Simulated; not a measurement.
# BaAg2P2O8, r2SCAN: a self-consistent calculation at fixed positions

Program: an electronic-structure code (development build), plane waves with its own PAW datasets. The cell is a known structure type with other elements put in, at an estimated volume. It was generated, and needn't be a real material.

## Input

Lengths are in Å, energies in eV and positions fractional. Keys for the starting density, mixing and convergence are left out.

```yaml
crystal:
  lattice:
    - [5.429507, 0.0, 0.0]
    - [-2.714753, 4.702092, 0.0]
    - [0.0, 0.0, 8.58782]
  atoms:
    - { symbol: Ba, position: [0.0, 0.0, 0.0] }
    - { symbol: Ag, position: [0.33333, 0.66667, 0.6528] }
    - { symbol: Ag, position: [0.66667, 0.33333, 0.3472] }
    - { symbol: P, position: [0.33333, 0.66667, 0.2551] }
    - { symbol: P, position: [0.66667, 0.33333, 0.7449] }
    - { symbol: O, position: [0.4366, 0.9731, 0.229] }
    - { symbol: O, position: [0.0269, 0.4635, 0.229] }
    - { symbol: O, position: [0.5365, 0.5634, 0.229] }
    - { symbol: O, position: [0.5634, 0.0269, 0.771] }
    - { symbol: O, position: [0.9731, 0.5365, 0.771] }
    - { symbol: O, position: [0.4635, 0.4366, 0.771] }
    - { symbol: O, position: [0.33333, 0.66667, 0.4302] }
    - { symbol: O, position: [0.66667, 0.33333, 0.5698] }
kpoints:
  mp_grid: { grid: [4, 4, 2], shift: [0.0, 0.0, 0.0] }
magnetization:
  spin_polarized: false
scf:
  occupations: { method: fermi_dirac }
  lower_state_search: "off"
hamiltonian:
  pseudopotentials: { kind: paw }
  xc: r2scan
basis:
  ecutwfc: 500
```

## Result

- Free energy: -27236.8556 eV per cell, -2095.1427 eV per atom (its zero depends on the PAW datasets)
- Energy extrapolated to zero smearing: -27236.7349 eV per cell
- Valence electrons: 106
- k-points at the start of the run: 8
- Spin: not polarised

Electrons near each atom are the smooth valence density's integral over a sphere (radii in Å: Ba 1.40, Ag 1.40, P 1.39, O 0.95). The spheres may overlap, only waves up to 11 Å⁻¹ are summed, and the values aren't ionic charges.

| Atom | Electrons |
|---|---|
| Ba 1 | 7.21 |
| Ag 2 | 18.61 |
| Ag 3 | 18.61 |
| P 4 | 10.94 |
| P 5 | 10.94 |
| O 6 | 6.00 |
| O 7 | 6.00 |
| O 8 | 6.00 |
| O 9 | 6.00 |
| O 10 | 6.00 |
| O 11 | 6.00 |
| O 12 | 5.99 |
| O 13 | 5.99 |

Long-wave Fourier components of the smooth valence density, as its integral over the cell times exp(-iG·r), in electrons:

| h k l | d, Å | Re | Im |
|---|---|---|---|
| 0 0 1 | 8.588 | -18.6 | 0.00 |
| 0 1 0 | 4.702 | -28.1 | 0.00 |
| 1 0 0 | 4.702 | -28.1 | 0.00 |
| 1 -1 0 | 4.702 | -28.1 | 0.00 |
| 0 0 2 | 4.294 | -34.2 | 0.00 |
| 0 1 1 | 4.124 | 7.89 | 0.00 |
| 0 1 -1 | 4.124 | 26.9 | 0.00 |
| 1 0 1 | 4.124 | 26.9 | 0.00 |
| 1 0 -1 | 4.124 | 7.89 | 0.00 |
| 1 -1 1 | 4.124 | 7.89 | 0.00 |
| 1 -1 -1 | 4.124 | 26.9 | 0.00 |
| 0 1 2 | 3.171 | 30.7 | 0.00 |
| 0 1 -2 | 3.171 | -0.41 | 0.00 |
| 1 0 2 | 3.171 | -0.41 | 0.00 |

This state isn't known to be the ground state.
